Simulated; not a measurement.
# Cu2S2Fe2O2, PBE: a self-consistent calculation at fixed positions

Program: an electronic-structure code (development build), plane waves with its own PAW datasets. The cell is disordered. It was generated, and needn't be a real material.

## Input

Lengths are in Å, energies in eV and positions fractional. Keys for the starting density, mixing and convergence are left out.

```yaml
crystal:
  lattice:
    - [4.567822, 0.11887, -0.573587]
    - [-0.219205, 4.459583, 0.501236]
    - [0.34507, 0.457072, 6.314738]
  atoms:
    - { symbol: Cu, position: [0.994351, 0.235134, 0.119539] }
    - { symbol: Cu, position: [0.499178, 0.592348, 0.065694] }
    - { symbol: S, position: [0.24481, 0.478266, 0.435087] }
    - { symbol: S, position: [0.216166, 0.822793, 0.687763] }
    - { symbol: Fe, position: [0.508275, 0.012337, 0.343262] }
    - { symbol: Fe, position: [0.736949, 0.040747, 0.757983] }
    - { symbol: O, position: [0.578993, 0.532977, 0.708562] }
    - { symbol: O, position: [0.770636, 0.433552, 0.453496] }
kpoints:
  mp_grid: { grid: [4, 4, 3], shift: [0.0, 0.0, 0.5] }
magnetization:
  spin_polarized: false
scf:
  occupations: { method: fermi_dirac }
  lower_state_search: "off"
hamiltonian:
  pseudopotentials: { kind: paw }
  xc: pbe
basis:
  ecutwfc: 420
```

## Result

- Free energy: -25137.8590 eV per cell, -3142.2324 eV per atom (its zero depends on the PAW datasets)
- Energy extrapolated to zero smearing: -25137.6236 eV per cell
- Valence electrons: 94
- k-points at the start of the run: 26
- Spin: not polarised

Electrons near each atom are the smooth valence density's integral over a sphere (radii in Å: Cu 1.40, S 1.32, Fe 1.40, O 0.95). The spheres may overlap, only waves up to 11 Å⁻¹ are summed, and the values aren't ionic charges.

| Atom | Electrons |
|---|---|
| Cu 1 | 18.10 |
| Cu 2 | 18.12 |
| S 3 | 5.08 |
| S 4 | 5.15 |
| Fe 5 | 15.12 |
| Fe 6 | 15.10 |
| O 7 | 5.39 |
| O 8 | 5.36 |

Long-wave Fourier components of the smooth valence density, as its integral over the cell times exp(-iG·r), in electrons:

| h k l | d, Å | Re | Im |
|---|---|---|---|
| 0 0 1 | 6.225 | 8.69 | -10.4 |
| 1 0 0 | 4.593 | -17.6 | 14.3 |
| 0 1 0 | 4.418 | 2.15 | -9.86 |
| 0 1 1 | 3.950 | -19.1 | 3.24 |
| 1 0 -1 | 3.812 | 15.0 | -1.55 |
| 1 0 1 | 3.590 | -6.64 | 0.98 |
| 0 1 -1 | 3.334 | -0.42 | -7.11 |
| 1 -1 0 | 3.224 | -2.29 | 29.8 |
| 1 1 0 | 3.145 | 11.6 | -14.9 |
| 0 0 2 | 3.112 | -5.31 | -13.5 |
| 1 -1 -1 | 3.091 | 14.8 | 18.1 |
| 1 1 1 | 2.907 | -3.56 | -4.91 |
| 0 1 2 | 2.789 | -28.5 | 19.6 |
| 1 1 -1 | 2.717 | 34.7 | -23.8 |

This state isn't known to be the ground state.
